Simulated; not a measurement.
# Ba4Zn2P4, r2SCAN: a self-consistent calculation at fixed positions

Program: an electronic-structure code (development build), plane waves with its own PAW datasets. The cell is strained, with displaced atoms. It was generated, and needn't be a real material.

## Input

Lengths are in Å, energies in eV and positions fractional. Keys for the starting density, mixing and convergence are left out.

```yaml
crystal:
  lattice:
    - [-0.062825, -0.09469, 6.533234]
    - [6.930845, -0.137301, -0.066476]
    - [3.363639, 6.83182, -3.397051]
  atoms:
    - { symbol: Ba, position: [0.356175, 0.830642, 0.722269] }
    - { symbol: Ba, position: [0.64311, 0.166636, 0.278872] }
    - { symbol: Ba, position: [0.14154, 0.551915, 0.278375] }
    - { symbol: Ba, position: [0.861114, 0.450864, 0.719686] }
    - { symbol: Zn, position: [0.24722, 0.996072, 0.002613] }
    - { symbol: Zn, position: [0.741333, 0.002442, 0.995988] }
    - { symbol: P, position: [0.101539, 0.100555, 0.211185] }
    - { symbol: P, position: [0.884494, 0.906445, 0.780076] }
    - { symbol: P, position: [0.39112, 0.308363, 0.784599] }
    - { symbol: P, position: [0.606518, 0.692693, 0.20948] }
kpoints:
  mp_grid: { grid: [3, 3, 3], shift: [0.5, 0.0, 0.5] }
magnetization:
  spin_polarized: false
scf:
  occupations: { method: gaussian, width: 0.0561 }
  lower_state_search: "off"
hamiltonian:
  pseudopotentials: { kind: paw }
  xc: r2scan
basis:
  ecutwfc: 500
```

## Result

- Free energy: -33556.4699 eV per cell, -3355.6470 eV per atom (its zero depends on the PAW datasets)
- Energy extrapolated to zero smearing: -33556.4699 eV per cell
- Valence electrons: 84
- k-points at the start of the run: 14
- Spin: not polarised

Electrons near each atom are the smooth valence density's integral over a sphere (radii in Å: Ba 1.40, Zn 1.40, P 1.39). The spheres may overlap, only waves up to 11 Å⁻¹ are summed, and the values aren't ionic charges.

| Atom | Electrons |
|---|---|
| Ba 1 | 7.35 |
| Ba 2 | 7.35 |
| Ba 3 | 7.33 |
| Ba 4 | 7.33 |
| Zn 5 | 11.18 |
| Zn 6 | 11.21 |
| P 7 | 4.41 |
| P 8 | 4.41 |
| P 9 | 4.39 |
| P 10 | 4.39 |

Long-wave Fourier components of the smooth valence density, as its integral over the cell times exp(-iG·r), in electrons:

| h k l | d, Å | Re | Im |
|---|---|---|---|
| 0 0 1 | 6.847 | 20.4 | 0.19 |
| 0 1 0 | 6.282 | 18.9 | 0.14 |
| 0 1 1 | 6.084 | 18.5 | 0.20 |
| 1 0 -1 | 5.963 | -0.33 | -0.01 |
| 1 0 0 | 5.829 | -0.22 | 0.12 |
| 1 -1 -1 | 4.800 | -0.95 | 0.09 |
| 1 1 0 | 4.704 | -0.08 | 0.16 |
| 1 1 -1 | 3.967 | -7.18 | -0.03 |
| 1 -1 0 | 3.941 | -8.33 | 0.48 |
| 1 -1 -2 | 3.919 | 7.76 | -0.01 |
| 0 1 -1 | 3.883 | 23.6 | 0.05 |
| 1 0 -2 | 3.794 | 0.11 | 0.22 |
| 1 1 1 | 3.793 | 6.89 | -0.44 |
| 0 1 2 | 3.744 | 23.0 | 0.23 |

This state isn't known to be the ground state.
